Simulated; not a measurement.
# NH3ClB, r2SCAN: a self-consistent calculation at fixed positions

Program: an electronic-structure code (development build), plane waves with its own PAW datasets. The system is an isolated atom, molecule or cluster in a periodic box.

## Input

Lengths are in Å, energies in eV and positions fractional. Keys for the starting density, mixing and convergence are left out.

```yaml
crystal:
  lattice:
    - [12.541798, 0.0, 0.0]
    - [0.0, 12.541798, 0.0]
    - [0.0, 0.0, 12.541798]
  atoms:
    - { symbol: "N", position: [0.5, 0.383200036, 0.452595601] }
    - { symbol: H, position: [0.5, 0.331200183, 0.515127731] }
    - { symbol: Cl, position: [0.5, 0.595012733, 0.380887355] }
    - { symbol: B, position: [0.5, 0.5, 0.5] }
    - { symbol: H, position: [0.423568678, 0.51346057, 0.544164768] }
    - { symbol: H, position: [0.576431322, 0.51346057, 0.544164768] }
kpoints:
  mp_grid: { grid: [1, 1, 1], shift: [0.0, 0.0, 0.0] }
magnetization:
  spin_polarized: false
scf:
  occupations: { method: fermi_dirac, width: 0.0218 }
  lower_state_search: "off"
hamiltonian:
  pseudopotentials: { kind: paw }
  xc: r2scan
total_charge: 1
basis:
  ecutwfc: 500
```

## Result

- Free energy: -1661.0279 eV per cell, -276.8380 eV per atom (its zero depends on the PAW datasets)
- Energy extrapolated to zero smearing: -1661.0058 eV per cell
- Valence electrons: 17
- k-points at the start of the run: 1
- Spin: not polarised

Electrons near each atom are the smooth valence density's integral over a sphere (radii in Å: N 1.02, H 0.66, Cl 1.28, B 1.15). The spheres may overlap, only waves up to 11 Å⁻¹ are summed, and the values aren't ionic charges.

| Atom | Electrons |
|---|---|
| N 1 | 4.67 |
| H 2 | 0.94 |
| Cl 3 | 5.99 |
| B 4 | 3.68 |
| H 5 | 0.75 |
| H 6 | 0.75 |

Long-wave Fourier components of the smooth valence density, as its integral over the cell times exp(-iG·r), in electrons:

| h k l | d, Å | Re | Im |
|---|---|---|---|
| 0 0 1 | 12.542 | -14.4 | -5.28 |
| 0 1 0 | 12.542 | -13.7 | -0.08 |
| 1 0 0 | 12.542 | -16.3 | 0.00 |
| 0 1 1 | 8.868 | 13.1 | 4.93 |
| 0 1 -1 | 8.868 | 10.3 | -3.14 |
| 1 0 1 | 8.868 | 13.8 | 5.13 |
| 1 0 -1 | 8.868 | 13.8 | -5.13 |
| 1 1 0 | 8.868 | 13.1 | 0.15 |
| 1 -1 0 | 8.868 | 13.1 | -0.15 |
| 1 1 1 | 7.241 | -12.5 | -4.86 |
| 1 1 -1 | 7.241 | -9.79 | 2.99 |
| 1 -1 1 | 7.241 | -9.79 | -2.99 |
| 1 -1 -1 | 7.241 | -12.5 | 4.86 |
| 0 0 2 | 6.271 | 8.58 | 7.30 |

This state isn't known to be the ground state.
